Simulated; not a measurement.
# SbSm, a composed functional: a self-consistent calculation at fixed positions

Program: an electronic-structure code (development build), plane waves with its own PAW datasets. The cell matches entry 1539144 of the Crystallography Open Database, at 0.996 times its volume per atom.

## Input

Lengths are in Å, energies in eV and positions fractional. Keys for the starting density, mixing and convergence are left out.

```yaml
crystal:
  lattice:
    - [0.0, 3.11531212, 3.11531212]
    - [3.11531212, 0.0, 3.11531212]
    - [3.11531212, 3.11531212, 0.0]
  atoms:
    - { symbol: Sb, position: [0.0, 0.0, 0.0] }
    - { symbol: Sm, position: [0.5, 0.5, 0.5], spin: 5.0 }
kpoints:
  mp_grid: { grid: [3, 3, 3], shift: [0, 0, 0] }
magnetization:
  spin_polarized: true
scf:
  occupations: { method: fermi_dirac }
hamiltonian:
  pseudopotentials: { kind: paw }
  xc: { exchange: pbe, correlation: pbe, exx: { coeff: 0.183 } }
basis:
  ecutwfc: 420
```

## Result

The hybrid ran on the mesh above. Its free energy and density were then corrected to a 5×5×5 mesh, by adding the change that a PBE run showed between the two meshes.

- Free energy: -14733.8045 eV per cell, -7366.9023 eV per atom (its zero depends on the PAW datasets)
- Valence electrons: 31
- Spin: collinear
- Total spin moment of the cell: about 5.2 μB

Electrons near each atom are the smooth valence density's integral over a sphere (radii in Å: Sb 1.40, Sm 1.40). The spheres may overlap, only waves up to 11 Å⁻¹ are summed, and the values aren't ionic charges. The spin moments are the program's own, from other spheres that don't overlap.

| Atom | Electrons | Spin moment, μB |
|---|---|---|
| Sb 1 | 13.34 | -0.07 |
| Sm 2 | 13.61 | 5.27 |

Long-wave Fourier components of the smooth valence density, as its integral over the cell times exp(-iG·r), in electrons:

| h k l | d, Å | Re | Im |
|---|---|---|---|
| 0 0 1 | 3.597 | 0.23 | 0.00 |
| 0 1 0 | 3.597 | 0.23 | 0.00 |
| 1 0 0 | 3.597 | 0.23 | 0.00 |
| 1 1 1 | 3.597 | 0.22 | 0.00 |
| 0 1 1 | 3.115 | 18.1 | 0.00 |
| 1 0 1 | 3.115 | 18.1 | 0.00 |
| 1 1 0 | 3.115 | 18.1 | 0.00 |
| 1 2 1 | 2.203 | 12.5 | 0.00 |
| 2 1 1 | 2.203 | 12.5 | 0.00 |
| 0 1 -1 | 2.203 | 12.5 | 0.00 |
| 1 0 -1 | 2.203 | 12.5 | 0.00 |
| 1 1 2 | 2.203 | 12.5 | 0.00 |
| 1 -1 0 | 2.203 | 12.5 | 0.00 |
| 0 1 2 | 1.879 | 0.77 | 0.00 |

This state isn't known to be the ground state. An open f shell has many self-consistent states, and a run often ends in a higher one.
